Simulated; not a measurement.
# F6ZrV, PBE: a self-consistent calculation at fixed positions

Program: an electronic-structure code (development build), plane waves with its own PAW datasets. The cell is strained, with displaced atoms. It was generated, and needn't be a real material.

## Input

Lengths are in Å, energies in eV and positions fractional. Keys for the starting density, mixing and convergence are left out.

```yaml
crystal:
  lattice:
    - [0.024783, 3.832827, 4.091785]
    - [4.139628, -0.002651, 4.119219]
    - [4.062033, 3.782666, 0.074943]
  atoms:
    - { symbol: F, position: [0.237919, 0.774809, 0.259712] }
    - { symbol: F, position: [0.227285, 0.790448, 0.742046] }
    - { symbol: F, position: [0.774299, 0.249552, 0.728148] }
    - { symbol: F, position: [0.779289, 0.256124, 0.237877] }
    - { symbol: F, position: [0.255842, 0.243763, 0.769734] }
    - { symbol: F, position: [0.742269, 0.762951, 0.270044] }
    - { symbol: Zr, position: [0.98006, 0.016627, 0.990345] }
    - { symbol: V, position: [0.485445, 0.524086, 0.507091] }
kpoints:
  mp_grid: { grid: [4, 4, 4], shift: [0.5, 0.0, 0.0] }
magnetization:
  spin_polarized: false
scf:
  occupations: { method: fermi_dirac }
  lower_state_search: "off"
hamiltonian:
  pseudopotentials: { kind: paw }
  xc: pbe
basis:
  ecutwfc: 420
```

## Result

- Free energy: -11953.4514 eV per cell, -1494.1814 eV per atom (its zero depends on the PAW datasets)
- Energy extrapolated to zero smearing: -11953.2845 eV per cell
- Valence electrons: 67
- k-points at the start of the run: 32
- Spin: not polarised

Electrons near each atom are the smooth valence density's integral over a sphere (radii in Å: F 0.96, Zr 1.40, V 1.40). The spheres may overlap, only waves up to 11 Å⁻¹ are summed, and the values aren't ionic charges.

| Atom | Electrons |
|---|---|
| F 1 | 6.80 |
| F 2 | 6.78 |
| F 3 | 6.88 |
| F 4 | 6.74 |
| F 5 | 6.74 |
| F 6 | 6.76 |
| Zr 7 | 11.07 |
| V 8 | 12.53 |

Long-wave Fourier components of the smooth valence density, as its integral over the cell times exp(-iG·r), in electrons:

| h k l | d, Å | Re | Im |
|---|---|---|---|
| 0 1 0 | 4.636 | 1.20 | 0.40 |
| 1 1 1 | 4.633 | -3.14 | 1.71 |
| 1 0 0 | 4.601 | 0.94 | -0.07 |
| 0 0 1 | 4.522 | -3.16 | 0.86 |
| 0 1 1 | 4.087 | 29.4 | -3.50 |
| 1 1 0 | 4.067 | 29.4 | -3.73 |
| 1 0 1 | 3.809 | 28.6 | 0.84 |
| 1 2 1 | 2.920 | 3.05 | 0.58 |
| 1 0 -1 | 2.847 | 2.84 | 0.16 |
| 1 -1 0 | 2.805 | 3.08 | 1.79 |
| 2 1 1 | 2.797 | 2.56 | 2.39 |
| 1 1 2 | 2.768 | 2.34 | -2.31 |
| 0 1 -1 | 2.763 | 2.47 | -3.79 |
| 0 2 1 | 2.470 | -0.73 | 1.82 |

This state isn't known to be the ground state.
